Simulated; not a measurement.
# FeO3La, HSE06: a self-consistent calculation at fixed positions

Program: an electronic-structure code (development build), plane waves with its own PAW datasets. The cell is strained, with displaced atoms. It was generated, and needn't be a real material.

## Input

Lengths are in Å, energies in eV and positions fractional. Keys for the starting density, mixing and convergence are left out.

```yaml
crystal:
  lattice:
    - [3.93687, -0.021992, -0.002425]
    - [-0.021992, 3.938946, 0.00234]
    - [-0.002425, 0.00234, 3.90697]
  atoms:
    - { symbol: Fe, position: [0.509347, 0.453282, 0.575103], spin: 4.0 }
    - { symbol: O, position: [0.556041, 0.493858, 0.012686] }
    - { symbol: O, position: [0.041268, 0.458733, 0.524813] }
    - { symbol: O, position: [0.504503, 0.005254, 0.574932] }
    - { symbol: La, position: [0.982132, 0.988966, 0.963482] }
kpoints:
  mp_grid: { grid: [5, 5, 5], shift: [0, 0, 0] }
magnetization:
  spin_polarized: true
scf:
  occupations: { method: fermi_dirac }
hamiltonian:
  pseudopotentials: { kind: paw }
  xc: hse06
basis:
  ecutwfc: 420
```

## Result

- Free energy: -12439.5502 eV per cell, -2487.9100 eV per atom (its zero depends on the PAW datasets)
- Energy extrapolated to zero smearing: -12439.5502 eV per cell
- Valence electrons: 45
- k-points at the start of the run: 63
- Spin: collinear
- Total spin moment of the cell: about 5.0 μB

Electrons near each atom are the smooth valence density's integral over a sphere (radii in Å: Fe 1.40, O 0.95, La 1.40). The spheres may overlap, only waves up to 11 Å⁻¹ are summed, and the values aren't ionic charges. The spin moments are the program's own, from other spheres that don't overlap.

| Atom | Electrons | Spin moment, μB |
|---|---|---|
| Fe 1 | 16.94 | 3.69 |
| O 2 | 5.83 | 0.23 |
| O 3 | 5.78 | 0.21 |
| O 4 | 5.83 | 0.21 |
| La 5 | 8.10 | 0.00 |

Long-wave Fourier components of the smooth valence density, as its integral over the cell times exp(-iG·r), in electrons:

| h k l | d, Å | Re | Im |
|---|---|---|---|
| 0 1 0 | 3.939 | -11.4 | -4.99 |
| 1 0 0 | 3.937 | -12.0 | 2.02 |
| 0 0 1 | 3.907 | -10.2 | 9.84 |
| 1 -1 0 | 2.800 | 9.47 | -3.07 |
| 0 1 1 | 2.776 | 10.0 | 1.87 |
| 1 0 -1 | 2.775 | 8.67 | 7.40 |
| 0 1 -1 | 2.772 | 6.84 | 6.26 |
| 1 0 1 | 2.771 | 8.36 | -2.74 |
| 1 1 0 | 2.769 | 9.23 | 2.04 |
| 1 -1 -1 | 2.278 | 2.92 | -2.26 |
| 1 -1 1 | 2.274 | 5.05 | 1.92 |
| 1 1 -1 | 2.259 | 5.39 | -5.01 |
| 1 1 1 | 2.259 | 2.88 | -0.73 |
| 0 2 0 | 1.969 | 16.7 | 6.24 |

This state isn't known to be the ground state. A hybrid can settle in a wrong state on a partly filled d or f shell, so these values are doubtful.
